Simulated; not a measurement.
# SnSe4Cu2Hg, PBE: a self-consistent calculation at fixed positions

Program: an electronic-structure code (development build), plane waves with its own PAW datasets. The cell is strained, with displaced atoms. It was generated, and needn't be a real material.

## Input

Lengths are in Å, energies in eV and positions fractional. Keys for the starting density, mixing and convergence are left out.

```yaml
crystal:
  lattice:
    - [-0.023305, 5.665872, -0.10253]
    - [5.821553, -0.023305, -0.073557]
    - [2.971168, 2.921706, -5.999231]
  atoms:
    - { symbol: Sn, position: [0.51, 0.507177, 0.993983] }
    - { symbol: Se, position: [0.395751, 0.389013, 0.733479] }
    - { symbol: Se, position: [0.599981, 0.113528, 0.273861] }
    - { symbol: Se, position: [0.889306, 0.876451, 0.712903] }
    - { symbol: Se, position: [0.117189, 0.604619, 0.286815] }
    - { symbol: Cu, position: [0.741212, 0.254593, 0.499322] }
    - { symbol: Cu, position: [0.235437, 0.742238, 0.515271] }
    - { symbol: Hg, position: [0.003913, 0.004595, 0.986779] }
kpoints:
  mp_grid: { grid: [4, 4, 3], shift: [0.5, 0.0, 0.0] }
magnetization:
  spin_polarized: false
scf:
  occupations: { method: cold, width: 0.0913 }
  lower_state_search: "off"
hamiltonian:
  pseudopotentials: { kind: paw }
  xc: pbe
basis:
  ecutwfc: 420
```

## Result

- Free energy: -54966.1459 eV per cell, -6870.7682 eV per atom (its zero depends on the PAW datasets)
- Energy extrapolated to zero smearing: -54966.1459 eV per cell
- Valence electrons: 136
- k-points at the start of the run: 24
- Spin: not polarised

Electrons near each atom are the smooth valence density's integral over a sphere (radii in Å: Sn 1.40, Se 1.40, Cu 1.40, Hg 1.40). The spheres may overlap, only waves up to 11 Å⁻¹ are summed, and the values aren't ionic charges.

| Atom | Electrons |
|---|---|
| Sn 1 | 12.34 |
| Se 2 | 15.15 |
| Se 3 | 15.09 |
| Se 4 | 15.17 |
| Se 5 | 15.05 |
| Cu 6 | 18.55 |
| Cu 7 | 18.68 |
| Hg 8 | 18.62 |

Long-wave Fourier components of the smooth valence density, as its integral over the cell times exp(-iG·r), in electrons:

| h k l | d, Å | Re | Im |
|---|---|---|---|
| 0 0 1 | 5.907 | -16.1 | 3.53 |
| 0 1 1 | 5.274 | 3.65 | -1.53 |
| 1 0 1 | 5.178 | 3.42 | 1.54 |
| 0 1 0 | 5.170 | 3.03 | 0.20 |
| 1 0 0 | 5.038 | 4.92 | -0.39 |
| 1 -1 0 | 4.077 | -7.29 | -3.83 |
| 1 1 1 | 4.041 | -7.28 | -1.39 |
| 1 1 2 | 3.403 | 53.2 | -44.6 |
| 1 -1 1 | 3.368 | 54.7 | 47.8 |
| 1 -1 -1 | 3.343 | 51.8 | -43.5 |
| 0 1 2 | 3.300 | 8.82 | -1.04 |
| 1 0 2 | 3.288 | 7.73 | 1.52 |
| 1 1 0 | 3.271 | 51.0 | 45.9 |
| 0 1 -1 | 3.224 | 8.22 | -1.66 |

This state isn't known to be the ground state.
